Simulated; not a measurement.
# Y2Ca4Si4, a composed functional: a self-consistent calculation at fixed positions

Program: an electronic-structure code (development build), plane waves with its own PAW datasets. The cell is a known structure type with other elements put in, at an estimated volume. It was generated, and needn't be a real material.

## Input

Lengths are in Å, energies in eV and positions fractional. Keys for the starting density, mixing and convergence are left out.

```yaml
crystal:
  lattice:
    - [7.271018, 0.0, 0.0]
    - [0.0, 7.271018, 0.0]
    - [0.0, 0.0, 4.268495]
  atoms:
    - { symbol: "Y", position: [0.0, 0.0, 0.0] }
    - { symbol: "Y", position: [0.5, 0.5, 0.0] }
    - { symbol: Ca, position: [0.1782, 0.6782, 0.5] }
    - { symbol: Ca, position: [0.3218, 0.1782, 0.5] }
    - { symbol: Ca, position: [0.8218, 0.3218, 0.5] }
    - { symbol: Ca, position: [0.6782, 0.8218, 0.5] }
    - { symbol: Si, position: [0.38163, 0.88163, 0.0] }
    - { symbol: Si, position: [0.11837, 0.38163, 0.0] }
    - { symbol: Si, position: [0.61837, 0.11837, 0.0] }
    - { symbol: Si, position: [0.88163, 0.61837, 0.0] }
kpoints:
  mp_grid: { grid: [3, 3, 4], shift: [0.0, 0.0, 0.0] }
magnetization:
  spin_polarized: false
scf:
  occupations: { method: fermi_dirac }
  lower_state_search: "off"
hamiltonian:
  pseudopotentials: { kind: paw }
  xc: { exchange: pbe, correlation: pbe }
basis:
  ecutwfc: 420
```

## Result

- Free energy: -17511.9405 eV per cell, -1751.1940 eV per atom (its zero depends on the PAW datasets)
- Energy extrapolated to zero smearing: -17511.8185 eV per cell
- Valence electrons: 78
- k-points at the start of the run: 9
- Spin: not polarised

Electrons near each atom are the smooth valence density's integral over a sphere (radii in Å: Y 1.40, Ca 1.40, Si 1.40). The spheres may overlap, only waves up to 11 Å⁻¹ are summed, and the values aren't ionic charges.

| Atom | Electrons |
|---|---|
| Y 1 | 8.96 |
| Y 2 | 8.96 |
| Ca 3 | 8.57 |
| Ca 4 | 8.57 |
| Ca 5 | 8.57 |
| Ca 6 | 8.57 |
| Si 7 | 3.41 |
| Si 8 | 3.41 |
| Si 9 | 3.41 |
| Si 10 | 3.41 |

Long-wave Fourier components of the smooth valence density, as its integral over the cell times exp(-iG·r), in electrons:

| h k l | d, Å | Re | Im |
|---|---|---|---|
| 1 1 0 | 5.141 | 4.55 | 0.00 |
| 1 -1 0 | 5.141 | 4.55 | 0.00 |
| 0 0 1 | 4.269 | -5.27 | 0.00 |
| 0 2 0 | 3.635 | -2.89 | 0.00 |
| 2 0 0 | 3.635 | -2.89 | 0.00 |
| 1 1 1 | 3.284 | 13.1 | 0.00 |
| 1 1 -1 | 3.284 | 13.1 | 0.00 |
| 1 -1 1 | 3.284 | 13.1 | 0.00 |
| 1 -1 -1 | 3.284 | 13.1 | 0.00 |
| 1 2 0 | 3.252 | -13.1 | 0.00 |
| 1 -2 0 | 3.252 | 13.1 | 0.00 |
| 2 1 0 | 3.252 | 13.1 | 0.00 |
| 2 -1 0 | 3.252 | -13.1 | 0.00 |
| 0 2 1 | 2.768 | 22.7 | 0.00 |

This state isn't known to be the ground state.
